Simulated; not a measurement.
# Sb2Mo, r2SCAN: a self-consistent calculation at fixed positions

Program: an electronic-structure code (development build), plane waves with its own PAW datasets. The cell is a known structure type with other elements put in, at an estimated volume. It was generated, and needn't be a real material.

## Input

Lengths are in Å, energies in eV and positions fractional. Keys for the starting density, mixing and convergence are left out.

```yaml
crystal:
  lattice:
    - [4.164707, 0.0, 0.0]
    - [-2.082353, 3.606742, 0.0]
    - [0.0, 0.0, 4.397412]
  atoms:
    - { symbol: Sb, position: [0.3333, 0.6667, 0.5] }
    - { symbol: Sb, position: [0.6666, 0.3333, 0.5] }
    - { symbol: Mo, position: [0.0, 0.0, 0.0] }
kpoints:
  mp_grid: { grid: [5, 5, 4], shift: [0.0, 0.0, 0.0] }
magnetization:
  spin_polarized: false
scf:
  occupations: { method: gaussian, width: 0.1459 }
  lower_state_search: "off"
hamiltonian:
  pseudopotentials: { kind: paw }
  xc: r2scan
basis:
  ecutwfc: 500
```

## Result

- Free energy: -17956.9269 eV per cell, -5985.6423 eV per atom (its zero depends on the PAW datasets)
- Energy extrapolated to zero smearing: -17956.9017 eV per cell
- Valence electrons: 44
- k-points at the start of the run: 27
- Spin: not polarised

Electrons near each atom are the smooth valence density's integral over a sphere (radii in Å: Sb 1.40, Mo 1.40). The spheres may overlap, only waves up to 11 Å⁻¹ are summed, and the values aren't ionic charges.

| Atom | Electrons |
|---|---|
| Sb 1 | 13.71 |
| Sb 2 | 13.71 |
| Mo 3 | 12.34 |

Long-wave Fourier components of the smooth valence density, as its integral over the cell times exp(-iG·r), in electrons:

| h k l | d, Å | Re | Im |
|---|---|---|---|
| 0 0 1 | 4.397 | -12.3 | 0.00 |
| 1 0 0 | 3.607 | -1.01 | 0.00 |
| 1 -1 0 | 3.607 | -1.01 | 0.00 |
| 0 1 0 | 3.607 | -1.01 | 0.00 |
| 1 0 1 | 2.789 | 15.4 | 0.00 |
| 1 0 -1 | 2.789 | 15.4 | 0.00 |
| 1 -1 1 | 2.789 | 15.4 | 0.00 |
| 1 -1 -1 | 2.789 | 15.4 | 0.00 |
| 0 1 1 | 2.789 | 15.4 | 0.00 |
| 0 1 -1 | 2.789 | 15.4 | 0.00 |
| 0 0 2 | 2.199 | 18.1 | 0.00 |
| 2 -1 0 | 2.082 | 17.1 | 0.01 |
| 1 1 0 | 2.082 | 17.1 | 0.00 |
| 1 -2 0 | 2.082 | 17.1 | 0.00 |

This state isn't known to be the ground state.
